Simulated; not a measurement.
# LuO6RuBa2, PBE: a self-consistent calculation at fixed positions

Program: an electronic-structure code (development build), plane waves with its own PAW datasets. The cell is a slab in vacuum. It was generated, and needn't be a real material.

## Input

Lengths are in Å, energies in eV and positions fractional. Keys for the starting density, mixing and convergence are left out.

```yaml
crystal:
  lattice:
    - [5.774258, 0.0, 0.0]
    - [2.948208, -5.016746, 0.0]
    - [0.0, 0.0, 20.51758765]
  atoms:
    - { symbol: Lu, position: [0.037974, 0.021755, 0.41427872] }
    - { symbol: O, position: [0.860238, 0.393809, 0.47237985] }
    - { symbol: O, position: [0.547936, 0.537708, 0.58267552] }
    - { symbol: O, position: [0.530329, 0.046445, 0.57592573] }
    - { symbol: O, position: [0.869824, 0.865707, 0.46993342] }
    - { symbol: O, position: [0.389163, 0.879399, 0.46504229] }
    - { symbol: O, position: [0.031099, 0.559254, 0.58063134] }
    - { symbol: Ru, position: [0.713593, 0.694697, 0.53240667], spin: 2.0 }
    - { symbol: Ba, position: [0.382494, 0.360942, 0.46741994] }
    - { symbol: Ba, position: [0.03945, 0.066326, 0.58572128] }
kpoints:
  mp_grid: { grid: [4, 4, 1], shift: [0.5, 0.0, 0.0] }
magnetization:
  spin_polarized: true
scf:
  occupations: { method: fermi_dirac }
hamiltonian:
  pseudopotentials: { kind: paw }
  xc: pbe
efield:
  axis: 3
  dipole_correction: true
  amplitude: 0.014
basis:
  ecutwfc: 420
```

## Result

- Free energy: -35918.3736 eV per cell, -3591.8374 eV per atom (its zero depends on the PAW datasets)
- Energy extrapolated to zero smearing: -35918.2999 eV per cell
- Valence electrons: 97
- k-points at the start of the run: 8
- Spin: collinear
- Total spin moment of the cell: about 2.7 μB

Electrons near each atom are the smooth valence density's integral over a sphere (radii in Å: Lu 1.40, O 0.95, Ru 1.40, Ba 1.40). The spheres may overlap, only waves up to 11 Å⁻¹ are summed, and the values aren't ionic charges. The spin moments are the program's own, from other spheres that don't overlap.

| Atom | Electrons | Spin moment, μB |
|---|---|---|
| Lu 1 | 23.31 | 0.01 |
| O 2 | 5.68 | 0.05 |
| O 3 | 5.55 | 0.23 |
| O 4 | 5.54 | 0.19 |
| O 5 | 5.70 | 0.01 |
| O 6 | 5.66 | 0.01 |
| O 7 | 5.57 | 0.23 |
| Ru 8 | 15.73 | 1.10 |
| Ba 9 | 7.38 | 0.01 |
| Ba 10 | 7.34 | 0.01 |

Long-wave Fourier components of the smooth valence density, as its integral over the cell times exp(-iG·r), in electrons:

| h k l | d, Å | Re | Im |
|---|---|---|---|
| 0 0 1 | 20.518 | -87.9 | -1.25 |
| 0 0 2 | 10.259 | 63.8 | 2.38 |
| 0 0 3 | 6.839 | -32.5 | -3.48 |
| 0 0 4 | 5.129 | 2.98 | 4.48 |
| 1 1 0 | 5.031 | 7.52 | -15.1 |
| 0 1 0 | 5.017 | 16.4 | 7.98 |
| 1 0 0 | 4.978 | 16.7 | 8.02 |
| 1 1 1 | 4.886 | -6.50 | 2.04 |
| 1 1 -1 | 4.886 | -3.07 | 25.0 |
| 0 1 1 | 4.873 | -16.8 | -19.6 |
| 0 1 -1 | 4.873 | -10.1 | 3.19 |
| 1 0 1 | 4.838 | -18.8 | -18.4 |
| 1 0 -1 | 4.838 | -8.57 | 1.47 |
| 1 1 2 | 4.517 | 0.57 | 10.5 |

This state isn't known to be the ground state.
